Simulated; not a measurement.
# O6Nd2Ca2, PBE: a self-consistent calculation at fixed positions

Program: an electronic-structure code (development build), plane waves with its own PAW datasets. The cell is a known structure type with other elements put in, at an estimated volume. It was generated, and needn't be a real material.

## Input

Lengths are in Å, energies in eV and positions fractional. Keys for the starting density, mixing and convergence are left out.

```yaml
crystal:
  lattice:
    - [3.41832616, 0.0, 0.0]
    - [1.70916359, -5.35574053, 0.0]
    - [0.0, 0.0, -7.92682232]
  atoms:
    - { symbol: O, position: [0.6296, 0.7408, 0.9447] }
    - { symbol: O, position: [0.3704, 0.2592, 0.4447] }
    - { symbol: O, position: [0.3704, 0.2592, 0.0553] }
    - { symbol: O, position: [0.6296, 0.7408, 0.5553] }
    - { symbol: O, position: [0.9331, 0.1338, 0.75] }
    - { symbol: O, position: [0.0669, 0.8662, 0.25] }
    - { symbol: Nd, position: [0.0, 0.0, 0.0], spin: 3.0 }
    - { symbol: Nd, position: [0.0, 0.0, 0.5], spin: 3.0 }
    - { symbol: Ca, position: [0.2498, 0.5004, 0.75] }
    - { symbol: Ca, position: [0.7502, 0.4996, 0.25] }
kpoints:
  mp_grid: { grid: [6, 4, 3], shift: [0.0, 0.0, 0.5] }
magnetization:
  spin_polarized: true
scf:
  occupations: { method: gaussian, width: 0.0115 }
hamiltonian:
  pseudopotentials: { kind: paw }
  xc: pbe
basis:
  ecutwfc: 420
```

## Result

- Free energy: -21713.3876 eV per cell, -2171.3388 eV per atom (its zero depends on the PAW datasets)
- Energy extrapolated to zero smearing: -21713.3876 eV per cell
- Valence electrons: 84
- k-points at the start of the run: 28
- Spin: collinear
- Total spin moment of the cell: about 4.0 μB

Electrons near each atom are the smooth valence density's integral over a sphere (radii in Å: O 0.95, Nd 1.40, Ca 1.40). The spheres may overlap, only waves up to 11 Å⁻¹ are summed, and the values aren't ionic charges. The spin moments are the program's own, from other spheres that don't overlap.

| Atom | Electrons | Spin moment, μB |
|---|---|---|
| O 1 | 5.64 | -0.09 |
| O 2 | 5.64 | -0.09 |
| O 3 | 5.64 | -0.09 |
| O 4 | 5.64 | -0.09 |
| O 5 | 5.71 | -0.11 |
| O 6 | 5.71 | -0.11 |
| Nd 7 | 11.99 | 2.12 |
| Nd 8 | 11.99 | 2.12 |
| Ca 9 | 8.37 | 0.00 |
| Ca 10 | 8.37 | 0.00 |

Long-wave Fourier components of the smooth valence density, as its integral over the cell times exp(-iG·r), in electrons:

| h k l | d, Å | Re | Im |
|---|---|---|---|
| 0 1 0 | 5.356 | 11.6 | 0.00 |
| 0 1 1 | 4.438 | 0.65 | 0.00 |
| 0 1 -1 | 4.438 | -0.65 | 0.00 |
| 0 0 2 | 3.963 | 9.46 | 0.00 |
| 1 1 0 | 3.256 | 9.87 | 0.00 |
| 1 0 0 | 3.256 | 9.87 | 0.00 |
| 0 1 2 | 3.186 | 18.6 | 0.00 |
| 0 1 -2 | 3.186 | 18.6 | 0.00 |
| 1 0 1 | 3.012 | 3.01 | 0.00 |
| 1 0 -1 | 3.012 | -3.01 | 0.00 |
| 1 1 1 | 3.012 | -3.04 | 0.00 |
| 1 1 -1 | 3.012 | 3.04 | 0.00 |
| 0 2 0 | 2.678 | 3.85 | 0.00 |
| 0 2 1 | 2.537 | 8.58 | 0.00 |

This state isn't known to be the ground state. An open f shell has many self-consistent states, and a run often ends in a higher one.
